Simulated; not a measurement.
# Yb2Zn2Sn2, PBE0: a self-consistent calculation at fixed positions

Program: an electronic-structure code (development build), plane waves with its own PAW datasets. The cell matches entry 1527807 of the Crystallography Open Database, at 1.002 times its volume per atom.

## Input

Lengths are in Å, energies in eV and positions fractional. Keys for the starting density, mixing and convergence are left out.

```yaml
crystal:
  lattice:
    - [2.326237, 4.029159, 0.0]
    - [-2.326237, 4.029159, 0.0]
    - [0.0, 0.0, 7.481588]
  atoms:
    - { symbol: Yb, position: [0.0, 0.0, 0.25], spin: 1.0 }
    - { symbol: Yb, position: [0.0, 0.0, 0.75], spin: 1.0 }
    - { symbol: Zn, position: [0.3333, 0.3334, 0.0619], spin: 0.0 }
    - { symbol: Zn, position: [0.6666, 0.6667, 0.5619], spin: 0.0 }
    - { symbol: Sn, position: [0.3333, 0.3334, 0.4778], spin: 0.0 }
    - { symbol: Sn, position: [0.6666, 0.6667, 0.9778], spin: 0.0 }
kpoints:
  mp_grid: { grid: [5, 5, 3], shift: [0, 0, 0] }
magnetization:
  spin_polarized: true
scf:
  occupations: { method: fermi_dirac }
hamiltonian:
  pseudopotentials: { kind: paw }
  xc: pbe0
basis:
  ecutwfc: 420
```

## Result

- Free energy: -46279.8137 eV per cell, -7713.3023 eV per atom (its zero depends on the PAW datasets)
- Energy extrapolated to zero smearing: -46279.8082 eV per cell
- Valence electrons: 100
- k-points at the start of the run: 24
- Spin: collinear, with every site's spin moment under 0.01 μB

Electrons near each atom are the smooth valence density's integral over a sphere (radii in Å: Yb 1.40, Zn 1.40, Sn 1.40). The spheres may overlap, only waves up to 11 Å⁻¹ are summed, and the values aren't ionic charges.

| Atom | Electrons |
|---|---|
| Yb 1 | 22.12 |
| Yb 2 | 22.12 |
| Zn 3 | 11.23 |
| Zn 4 | 11.23 |
| Sn 5 | 12.35 |
| Sn 6 | 12.35 |

Long-wave Fourier components of the smooth valence density, as its integral over the cell times exp(-iG·r), in electrons:

| h k l | d, Å | Re | Im |
|---|---|---|---|
| 0 1 0 | 4.029 | 18.2 | 0.01 |
| 1 0 0 | 4.029 | 18.2 | -0.01 |
| 1 1 0 | 4.029 | 18.2 | 0.00 |
| 0 0 2 | 3.741 | -4.97 | -7.91 |
| 0 1 1 | 3.547 | -8.35 | 1.31 |
| 0 1 -1 | 3.547 | 8.35 | 1.30 |
| 1 0 1 | 3.547 | -8.35 | 1.30 |
| 1 0 -1 | 3.547 | 8.35 | 1.31 |
| 1 1 1 | 3.547 | 8.35 | -1.31 |
| 1 1 -1 | 3.547 | -8.35 | -1.31 |
| 0 1 2 | 2.741 | -44.2 | 3.55 |
| 0 1 -2 | 2.741 | -44.2 | -3.54 |
| 1 0 2 | 2.741 | -44.2 | 3.54 |
| 1 0 -2 | 2.741 | -44.2 | -3.55 |

This state isn't known to be the ground state.
